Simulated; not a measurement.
# Br3CsPb, PBE: a self-consistent calculation at fixed positions

Program: an electronic-structure code (development build), plane waves with its own PAW datasets. The cell is a crystal's, with a point defect. It was generated, and needn't be a real material.

## Input

Lengths are in Å, energies in eV and positions fractional. Keys for the starting density, mixing and convergence are left out.

```yaml
crystal:
  lattice:
    - [5.481237, 0.210903, 0.070376]
    - [0.210903, 5.534392, -0.123279]
    - [0.070376, -0.123279, 5.697629]
  atoms:
    - { symbol: Br, position: [0.504209, 0.509464, 0.505674] }
    - { symbol: Cs, position: [0.995281, 0.996063, 0.995958] }
    - { symbol: Br, position: [0.994212, 0.506521, 0.4972] }
    - { symbol: Pb, position: [0.498159, 0.992645, 0.500671] }
    - { symbol: Br, position: [0.514522, 0.497658, 0.008983] }
kpoints:
  mp_grid: { grid: [4, 3, 3], shift: [0.0, 0.0, 0.5] }
magnetization:
  spin_polarized: false
scf:
  occupations: { method: fermi_dirac, width: 0.1155 }
  lower_state_search: "off"
hamiltonian:
  pseudopotentials: { kind: paw }
  xc: pbe
basis:
  ecutwfc: 420
```

## Result

- Free energy: -25927.7089 eV per cell, -5185.5418 eV per atom (its zero depends on the PAW datasets)
- Energy extrapolated to zero smearing: -25927.5870 eV per cell
- Valence electrons: 44
- k-points at the start of the run: 19
- Spin: not polarised

Electrons near each atom are the smooth valence density's integral over a sphere (radii in Å: Br 1.40, Cs 1.40, Pb 1.40). The spheres may overlap, only waves up to 11 Å⁻¹ are summed, and the values aren't ionic charges.

| Atom | Electrons |
|---|---|
| Br 1 | 6.14 |
| Cs 2 | 6.68 |
| Br 3 | 6.06 |
| Pb 4 | 11.93 |
| Br 5 | 6.04 |

Long-wave Fourier components of the smooth valence density, as its integral over the cell times exp(-iG·r), in electrons:

| h k l | d, Å | Re | Im |
|---|---|---|---|
| 0 0 1 | 5.692 | -10.4 | -0.01 |
| 0 1 0 | 5.518 | 1.01 | 1.13 |
| 1 0 0 | 5.468 | -10.3 | 0.88 |
| 0 1 -1 | 4.055 | -0.60 | -1.16 |
| 1 1 0 | 4.043 | -0.63 | -0.96 |
| 1 0 1 | 3.999 | 9.72 | 0.48 |
| 1 0 -1 | 3.890 | 9.47 | 0.29 |
| 0 1 1 | 3.875 | -0.79 | -0.49 |
| 1 -1 0 | 3.742 | -0.90 | -0.26 |
| 1 1 -1 | 3.316 | 15.2 | 0.63 |
| 1 1 1 | 3.277 | 15.0 | 0.71 |
| 1 -1 1 | 3.201 | 14.5 | -0.43 |
| 1 -1 -1 | 3.058 | 13.7 | -0.48 |
| 0 0 2 | 2.846 | 17.4 | -0.32 |

This state isn't known to be the ground state.
